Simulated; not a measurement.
# TbTl3, PBE: a self-consistent calculation at fixed positions

Program: an electronic-structure code (development build), plane waves with its own PAW datasets. The cell is a known structure type with other elements put in, then strained and with its atoms displaced. It was generated, and needn't be a real material.

## Input

Lengths are in Å, energies in eV and positions fractional. Keys for the starting density, mixing and convergence are left out.

```yaml
crystal:
  lattice:
    - [4.706975, -0.065012, 0.004971]
    - [-0.065012, 4.840256, -0.07639]
    - [0.004971, -0.07639, 4.814311]
  atoms:
    - { symbol: Tb, position: [0.017553, 0.003563, 0.983258] }
    - { symbol: Tl, position: [0.984605, 0.498135, 0.489381] }
    - { symbol: Tl, position: [0.502293, 0.007333, 0.49955] }
    - { symbol: Tl, position: [0.517601, 0.527043, 0.022358] }
kpoints:
  mp_grid: { grid: [4, 4, 4], shift: [0.0, 0.0, 0.0] }
magnetization:
  spin_polarized: false
scf:
  occupations: { method: fermi_dirac }
  lower_state_search: "off"
hamiltonian:
  pseudopotentials: { kind: paw }
  xc: pbe
basis:
  ecutwfc: 420
```

## Result

- Free energy: -44272.2553 eV per cell, -11068.0638 eV per atom (its zero depends on the PAW datasets)
- Energy extrapolated to zero smearing: -44271.8077 eV per cell
- Valence electrons: 58
- k-points at the start of the run: 36
- Spin: not polarised

Electrons near each atom are the smooth valence density's integral over a sphere (radii in Å: Tb 1.40, Tl 1.40). The spheres may overlap, only waves up to 11 Å⁻¹ are summed, and the values aren't ionic charges.

| Atom | Electrons |
|---|---|
| Tb 1 | 16.83 |
| Tl 2 | 11.31 |
| Tl 3 | 11.32 |
| Tl 4 | 11.32 |

Long-wave Fourier components of the smooth valence density, as the integral over the cell of the density times exp(-iG·r), in electrons:

| h k l | d, Å | Re | Im |
|---|---|---|---|
| 0 1 0 | 4.837 | 5.40 | 0.77 |
| 0 0 1 | 4.812 | 5.10 | -0.47 |
| 1 0 0 | 4.706 | 5.16 | 0.50 |
| 0 1 -1 | 3.467 | 4.75 | -1.44 |
| 1 -1 0 | 3.420 | 4.81 | -1.57 |
| 1 0 1 | 3.367 | 5.15 | 0.51 |
| 1 0 -1 | 3.362 | 4.51 | -3.27 |
| 0 1 1 | 3.359 | 5.10 | 4.35 |
| 1 1 0 | 3.328 | 4.43 | -4.13 |
| 1 -1 1 | 2.819 | 30.2 | 0.86 |
| 1 1 -1 | 2.764 | 29.3 | -3.57 |
| 1 -1 -1 | 2.757 | 29.3 | -0.54 |
| 1 1 1 | 2.711 | 28.4 | -2.08 |
| 0 2 0 | 2.418 | 25.0 | -2.53 |

This state isn't known to be the ground state. Spin polarisation was switched off, and a magnetic state may lie much lower.
